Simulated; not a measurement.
# Y2Rh4, r2SCAN: a self-consistent calculation at fixed positions

Program: an electronic-structure code (development build), plane waves with its own PAW datasets. The cell is a known structure type with other elements put in, at an estimated volume. It was generated, and needn't be a real material.

## Input

Lengths are in Å, energies in eV and positions fractional. Keys for the starting density, mixing and convergence are left out.

```yaml
crystal:
  lattice:
    - [0.0, 3.735421, 3.735421]
    - [3.735421, 0.0, 3.735421]
    - [3.735421, 3.735421, 0.0]
  atoms:
    - { symbol: "Y", position: [0.0, 0.0, 0.0] }
    - { symbol: "Y", position: [0.25, 0.25, 0.25] }
    - { symbol: Rh, position: [0.625, 0.625, 0.625] }
    - { symbol: Rh, position: [0.125, 0.625, 0.625] }
    - { symbol: Rh, position: [0.625, 0.625, 0.125] }
    - { symbol: Rh, position: [0.625, 0.125, 0.625] }
kpoints:
  mp_grid: { grid: [4, 4, 4], shift: [0.0, 0.0, 0.0] }
magnetization:
  spin_polarized: false
scf:
  occupations: { method: gaussian, width: 0.0427 }
  lower_state_search: "off"
hamiltonian:
  pseudopotentials: { kind: paw }
  xc: r2scan
basis:
  ecutwfc: 500
```

## Result

- Free energy: -33385.0820 eV per cell, -5564.1803 eV per atom (its zero depends on the PAW datasets)
- Energy extrapolated to zero smearing: -33385.0785 eV per cell
- Valence electrons: 90
- k-points at the start of the run: 8
- Spin: not polarised

Electrons near each atom are the smooth valence density's integral over a sphere (radii in Å: Y 1.40, Rh 1.40). The spheres may overlap, only waves up to 11 Å⁻¹ are summed, and the values aren't ionic charges.

| Atom | Electrons |
|---|---|
| Y 1 | 8.95 |
| Y 2 | 8.95 |
| Rh 3 | 16.46 |
| Rh 4 | 16.46 |
| Rh 5 | 16.46 |
| Rh 6 | 16.46 |

Long-wave Fourier components of the smooth valence density, as its integral over the cell times exp(-iG·r), in electrons:

| h k l | d, Å | Re | Im |
|---|---|---|---|
| 0 1 0 | 4.313 | -11.8 | 11.8 |
| 1 0 0 | 4.313 | -11.8 | 11.8 |
| 0 0 1 | 4.313 | -11.8 | 11.8 |
| 1 1 1 | 4.313 | -11.8 | -11.8 |
| 1 -1 0 | 2.641 | 8.78 | 0.00 |
| 0 1 -1 | 2.641 | 8.78 | 0.00 |
| 1 0 -1 | 2.641 | 8.78 | 0.00 |
| 1 2 1 | 2.641 | 8.78 | 0.00 |
| 2 1 1 | 2.641 | 8.78 | 0.00 |
| 1 1 2 | 2.641 | 8.78 | 0.00 |
| 0 2 1 | 2.252 | 14.7 | 14.7 |
| 1 2 0 | 2.252 | 14.7 | 14.7 |
| 1 -1 1 | 2.252 | 14.7 | -14.7 |
| 1 -1 -1 | 2.252 | 14.7 | 14.7 |

This state isn't known to be the ground state.
